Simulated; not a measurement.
# Co4Rh4As4, PBE: a self-consistent calculation at fixed positions

Program: an electronic-structure code (development build), plane waves with its own PAW datasets. The cell is strained, with displaced atoms. It was generated, and needn't be a real material.

## Input

Lengths are in Å, energies in eV and positions fractional. Keys for the starting density, mixing and convergence are left out.

```yaml
crystal:
  lattice:
    - [5.949384, -0.11168, -0.057493]
    - [-0.070692, 3.753836, -0.063933]
    - [-0.068286, -0.119963, 6.764669]
  atoms:
    - { symbol: Co, position: [0.85703, 0.261946, 0.049573] }
    - { symbol: Co, position: [0.648936, 0.755372, 0.565125] }
    - { symbol: Co, position: [0.351325, 0.262283, 0.439976] }
    - { symbol: Co, position: [0.141056, 0.738823, 0.94402] }
    - { symbol: Rh, position: [0.971946, 0.256914, 0.675402] }
    - { symbol: Rh, position: [0.531185, 0.759674, 0.178206] }
    - { symbol: Rh, position: [0.462002, 0.225634, 0.82106] }
    - { symbol: Rh, position: [0.047833, 0.741515, 0.315707] }
    - { symbol: As, position: [0.252686, 0.262266, 0.125269] }
    - { symbol: As, position: [0.26718, 0.751368, 0.628342] }
    - { symbol: As, position: [0.747267, 0.257158, 0.380388] }
    - { symbol: As, position: [0.741657, 0.741989, 0.889224] }
kpoints:
  mp_grid: { grid: [3, 5, 3], shift: [0.5, 0.0, 0.0] }
magnetization:
  spin_polarized: false
scf:
  occupations: { method: fermi_dirac }
  lower_state_search: "off"
hamiltonian:
  pseudopotentials: { kind: paw }
  xc: pbe
basis:
  ecutwfc: 420
```

## Result

- Free energy: -65543.4756 eV per cell, -5461.9563 eV per atom (its zero depends on the PAW datasets)
- Energy extrapolated to zero smearing: -65543.3005 eV per cell
- Valence electrons: 196
- k-points at the start of the run: 23
- Spin: not polarised

Electrons near each atom are the smooth valence density's integral over a sphere (radii in Å: Co 1.39, Rh 1.40, As 1.40). The spheres may overlap, only waves up to 11 Å⁻¹ are summed, and the values aren't ionic charges.

| Atom | Electrons |
|---|---|
| Co 1 | 17.30 |
| Co 2 | 17.28 |
| Co 3 | 17.34 |
| Co 4 | 17.28 |
| Rh 5 | 16.43 |
| Rh 6 | 16.52 |
| Rh 7 | 16.55 |
| Rh 8 | 16.47 |
| As 9 | 14.88 |
| As 10 | 14.83 |
| As 11 | 14.68 |
| As 12 | 14.86 |

Long-wave Fourier components of the smooth valence density, as its integral over the cell times exp(-iG·r), in electrons:

| h k l | d, Å | Re | Im |
|---|---|---|---|
| 0 0 1 | 6.761 | 1.61 | 0.36 |
| 1 0 0 | 5.945 | -1.71 | -2.24 |
| 1 0 -1 | 4.511 | 12.7 | 1.71 |
| 1 0 1 | 4.419 | 9.64 | 0.13 |
| 0 1 0 | 3.750 | -3.05 | 0.19 |
| 0 0 2 | 3.380 | 12.6 | -0.85 |
| 0 1 -1 | 3.330 | 5.99 | -0.53 |
| 0 1 1 | 3.231 | -6.98 | 3.94 |
| 1 -1 0 | 3.228 | -4.02 | 2.41 |
| 1 1 0 | 3.119 | -4.40 | -1.07 |
| 2 0 0 | 2.973 | -14.2 | -0.49 |
| 1 0 -2 | 2.965 | 7.40 | 3.70 |
| 1 -1 1 | 2.935 | -7.19 | -2.03 |
| 1 0 2 | 2.913 | -3.92 | 4.90 |

This state isn't known to be the ground state.
